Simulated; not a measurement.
# Nb3Ge6, r2SCAN +U: a self-consistent calculation at fixed positions

Program: an electronic-structure code (development build), plane waves with its own PAW datasets. The cell is a slab in vacuum. It was generated, and needn't be a real material.

## Input

Lengths are in Å, energies in eV and positions fractional. Keys for the starting density, mixing and convergence are left out.

```yaml
crystal:
  lattice:
    - [5.107527, 0.0, 0.0]
    - [2.474556, -14.272915, 0.0]
    - [0.0, 0.0, 18.46394902]
  atoms:
    - { symbol: Nb, position: [0.642475, 0.266929, 0.50095075] }
    - { symbol: Nb, position: [0.969835, 0.582818, 0.46035656] }
    - { symbol: Nb, position: [0.516995, 0.923585, 0.48171275] }
    - { symbol: Ge, position: [0.341865, 0.781315, 0.53964344] }
    - { symbol: Ge, position: [0.438492, 0.602825, 0.5198598] }
    - { symbol: Ge, position: [0.286434, 0.431938, 0.49375142] }
    - { symbol: Ge, position: [0.853116, 0.754916, 0.47257972] }
    - { symbol: Ge, position: [0.698932, 0.090828, 0.46891803] }
    - { symbol: Ge, position: [0.048514, 0.95941, 0.53567086] }
kpoints:
  mp_grid: { grid: [4, 2, 1], shift: [0.5, 0.0, 0.0] }
magnetization:
  spin_polarized: false
scf:
  occupations: { method: fermi_dirac }
  lower_state_search: "off"
hamiltonian:
  pseudopotentials: { kind: paw }
  xc: r2scan
  hubbard:
    projectors: all-electron-ortho-atomic
    sites: [{ species: Nb, l: d, u_eff: 3.3 }]
efield:
  axis: 3
  dipole_correction: true
  amplitude: -0.19
basis:
  ecutwfc: 500
```

## Result

- Free energy: -39483.5665 eV per cell, -4387.0629 eV per atom (its zero depends on the PAW datasets)
- Energy extrapolated to zero smearing: -39483.4711 eV per cell
- Valence electrons: 123
- k-points at the start of the run: 4
- Spin: not polarised

Electrons near each atom are the smooth valence density's integral over a sphere (radii in Å: Nb 1.40, Ge 1.40). The spheres may overlap, only waves up to 11 Å⁻¹ are summed, and the values aren't ionic charges.

| Atom | Electrons |
|---|---|
| Nb 1 | 11.02 |
| Nb 2 | 11.16 |
| Nb 3 | 11.14 |
| Ge 4 | 12.78 |
| Ge 5 | 12.79 |
| Ge 6 | 12.77 |
| Ge 7 | 12.82 |
| Ge 8 | 12.78 |
| Ge 9 | 12.80 |

Eigenvalues of the Hubbard occupation matrices (for one spin):

- Nb 1 4d: 0.01 0.07 0.11 0.83 0.91
- Nb 2 4d: 0.07 0.21 0.35 0.60 0.77
- Nb 3 4d: 0.08 0.20 0.40 0.59 0.74

Long-wave Fourier components of the smooth valence density, as the integral over the cell of the density times exp(-iG·r), in electrons:

| h k l | d, Å | Re | Im |
|---|---|---|---|
| 0 0 1 | 18.464 | -119 | -1.76 |
| 0 1 0 | 14.273 | 3.44 | 25.4 |
| 0 1 1 | 11.292 | -5.35 | -22.5 |
| 0 1 -1 | 11.292 | -0.86 | -25.9 |
| 0 0 2 | 9.232 | 109 | 3.29 |
| 0 1 2 | 7.752 | 6.38 | 17.9 |
| 0 1 -2 | 7.752 | -2.09 | 24.1 |
| 0 2 0 | 7.136 | 5.17 | -0.52 |
| 0 2 1 | 6.657 | -9.19 | -0.89 |
| 0 2 -1 | 6.657 | -0.84 | 1.52 |
| 0 0 3 | 6.155 | -94.0 | -4.43 |
| 0 1 3 | 5.652 | -6.49 | -12.5 |
| 0 1 -3 | 5.652 | 5.10 | -20.2 |
| 0 2 2 | 5.646 | 12.3 | 2.43 |

This state isn't known to be the ground state.
